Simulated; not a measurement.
# Pd4Sb4Te4, a composed functional: a self-consistent calculation at fixed positions

Program: an electronic-structure code (development build), plane waves with its own PAW datasets. The cell matches entry 9012265 of the Crystallography Open Database, at 0.991 times its volume per atom.

## Input

Lengths are in Å, energies in eV and positions fractional. Keys for the starting density, mixing and convergence are left out.

```yaml
crystal:
  lattice:
    - [6.516546, 0.0, 0.0]
    - [0.0, 6.516546, 0.0]
    - [0.0, 0.0, 6.516546]
  atoms:
    - { symbol: Pd, position: [0.99802, 0.99802, 0.99802] }
    - { symbol: Pd, position: [0.50198, 0.00198, 0.49802] }
    - { symbol: Pd, position: [0.49802, 0.50198, 0.00198] }
    - { symbol: Pd, position: [0.00198, 0.49802, 0.50198] }
    - { symbol: Sb, position: [0.62709, 0.62709, 0.62709] }
    - { symbol: Sb, position: [0.87291, 0.37291, 0.12709] }
    - { symbol: Sb, position: [0.12709, 0.87291, 0.37291] }
    - { symbol: Sb, position: [0.37291, 0.12709, 0.87291] }
    - { symbol: Te, position: [0.37278, 0.37278, 0.37278] }
    - { symbol: Te, position: [0.12722, 0.62722, 0.87278] }
    - { symbol: Te, position: [0.87278, 0.12722, 0.62722] }
    - { symbol: Te, position: [0.62722, 0.87278, 0.12722] }
kpoints:
  mp_grid: { grid: [3, 3, 3], shift: [0.5, 0.5, 0.5] }
magnetization:
  spin_polarized: false
scf:
  occupations: { method: fermi_dirac }
  lower_state_search: "off"
hamiltonian:
  pseudopotentials: { kind: paw }
  xc: { exchange: r2scan, correlation: pbesol }
basis:
  ecutwfc: 500
```

## Result

- Free energy: -82031.0649 eV per cell, -6835.9221 eV per atom (its zero depends on the PAW datasets)
- Energy extrapolated to zero smearing: -82030.9640 eV per cell
- Valence electrons: 196
- k-points at the start of the run: 4
- Spin: not polarised

Electrons near each atom are the smooth valence density's integral over a sphere (radii in Å: Pd 1.40, Sb 1.40, Te 1.40). The spheres may overlap, only waves up to 11 Å⁻¹ are summed, and the values aren't ionic charges.

| Atom | Electrons |
|---|---|
| Pd 1 | 17.49 |
| Pd 2 | 17.49 |
| Pd 3 | 17.49 |
| Pd 4 | 17.49 |
| Sb 5 | 13.06 |
| Sb 6 | 13.06 |
| Sb 7 | 13.06 |
| Sb 8 | 13.06 |
| Te 9 | 14.19 |
| Te 10 | 14.19 |
| Te 11 | 14.19 |
| Te 12 | 14.19 |

Long-wave Fourier components of the smooth valence density, as its integral over the cell times exp(-iG·r), in electrons:

| h k l | d, Å | Re | Im |
|---|---|---|---|
| 0 1 1 | 4.608 | 0.00 | 2.32 |
| 0 1 -1 | 4.608 | 0.00 | 2.32 |
| 1 0 1 | 4.608 | 0.00 | 2.32 |
| 1 0 -1 | 4.608 | 0.00 | -2.32 |
| 1 1 0 | 4.608 | 0.00 | 2.32 |
| 1 -1 0 | 4.608 | 0.00 | 2.32 |
| 1 1 1 | 3.762 | 25.0 | 1.10 |
| 1 1 -1 | 3.762 | 25.0 | -1.10 |
| 1 -1 1 | 3.762 | 25.0 | -1.10 |
| 1 -1 -1 | 3.762 | 25.0 | 1.10 |
| 0 0 2 | 3.258 | 47.6 | 0.00 |
| 0 2 0 | 3.258 | 47.6 | 0.00 |
| 2 0 0 | 3.258 | 47.6 | 0.00 |
| 0 1 2 | 2.914 | 0.00 | -0.37 |

This state isn't known to be the ground state.
